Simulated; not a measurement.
# Pr2Lu2Se6, PBE +U: a self-consistent calculation at fixed positions

Program: an electronic-structure code (development build), plane waves with its own PAW datasets. The cell matches entry 4338939 of the Crystallography Open Database, at 1.043 times its volume per atom.

## Input

Lengths are in Å, energies in eV and positions fractional. Keys for the starting density, mixing and convergence are left out.

```yaml
crystal:
  lattice:
    - [2.03062476, 6.58893422, 0.0]
    - [2.03062476, -6.58893422, 0.0]
    - [0.0, 0.0, -10.00305264]
  atoms:
    - { symbol: Pr, position: [0.74823, 0.25177, 0.75], spin: 2.0 }
    - { symbol: Pr, position: [0.25177, 0.74823, 0.25], spin: -2.0 }
    - { symbol: Lu, position: [0.0, 0.0, 0.0] }
    - { symbol: Lu, position: [0.0, 0.0, 0.5] }
    - { symbol: Se, position: [0.35622, 0.64378, 0.93766] }
    - { symbol: Se, position: [0.64378, 0.35622, 0.43766] }
    - { symbol: Se, position: [0.64378, 0.35622, 0.06234] }
    - { symbol: Se, position: [0.35622, 0.64378, 0.56234] }
    - { symbol: Se, position: [0.08646, 0.91354, 0.75] }
    - { symbol: Se, position: [0.91354, 0.08646, 0.25] }
kpoints:
  mp_grid: { grid: [5, 5, 2], shift: [0.0, 0.0, 0.0] }
magnetization:
  spin_polarized: true
scf:
  occupations: { method: fermi_dirac, width: 0.0713 }
hamiltonian:
  pseudopotentials: { kind: paw }
  xc: pbe
  hubbard:
    projectors: all-electron-ortho-atomic
    sites: [{ species: Pr, l: f, u: 5.92, j: 0.72 }]
total_charge: 1
basis:
  ecutwfc: 420
```

## Result

- Free energy: -76176.3706 eV per cell, -7617.6371 eV per atom (its zero depends on the PAW datasets)
- Energy extrapolated to zero smearing: -76176.3381 eV per cell
- Valence electrons: 171
- k-points at the start of the run: 18
- Spin: collinear
- Total spin moment of the cell: about 0.0 μB

Electrons near each atom are the smooth valence density's integral over a sphere (radii in Å: Pr 1.40, Lu 1.40, Se 1.40). The spheres may overlap, only waves up to 11 Å⁻¹ are summed, and the values aren't ionic charges. The spin moments are the program's own, from other spheres that don't overlap.

| Atom | Electrons | Spin moment, μB |
|---|---|---|
| Pr 1 | 10.22 | 1.99 |
| Pr 2 | 10.22 | -1.99 |
| Lu 3 | 22.75 | 0.00 |
| Lu 4 | 22.75 | 0.00 |
| Se 5 | 15.00 | -0.01 |
| Se 6 | 15.00 | 0.01 |
| Se 7 | 15.00 | 0.01 |
| Se 8 | 15.00 | -0.01 |
| Se 9 | 15.12 | -0.01 |
| Se 10 | 15.12 | 0.01 |

Long-wave Fourier components of the smooth valence density, as its integral over the cell times exp(-iG·r), in electrons:

| h k l | d, Å | Re | Im |
|---|---|---|---|
| 1 -1 0 | 6.589 | 24.2 | 0.00 |
| 1 -1 1 | 5.503 | 4.53 | 0.00 |
| 1 -1 -1 | 5.503 | -4.53 | 0.00 |
| 0 0 2 | 5.002 | 35.6 | 0.00 |
| 1 -1 2 | 3.984 | 34.1 | 0.00 |
| 1 -1 -2 | 3.984 | 34.1 | 0.00 |
| 0 1 0 | 3.881 | 28.9 | 0.00 |
| 1 0 0 | 3.881 | 28.9 | 0.00 |
| 0 1 1 | 3.618 | -13.4 | 0.00 |
| 0 1 -1 | 3.618 | 13.4 | 0.00 |
| 1 0 1 | 3.618 | 13.4 | 0.00 |
| 1 0 -1 | 3.618 | -13.4 | 0.00 |
| 2 -2 0 | 3.295 | -5.72 | 0.00 |
| 2 -2 1 | 3.129 | 25.7 | 0.00 |

This state isn't known to be the ground state. An open f shell has many self-consistent states, and a run often ends in a higher one.
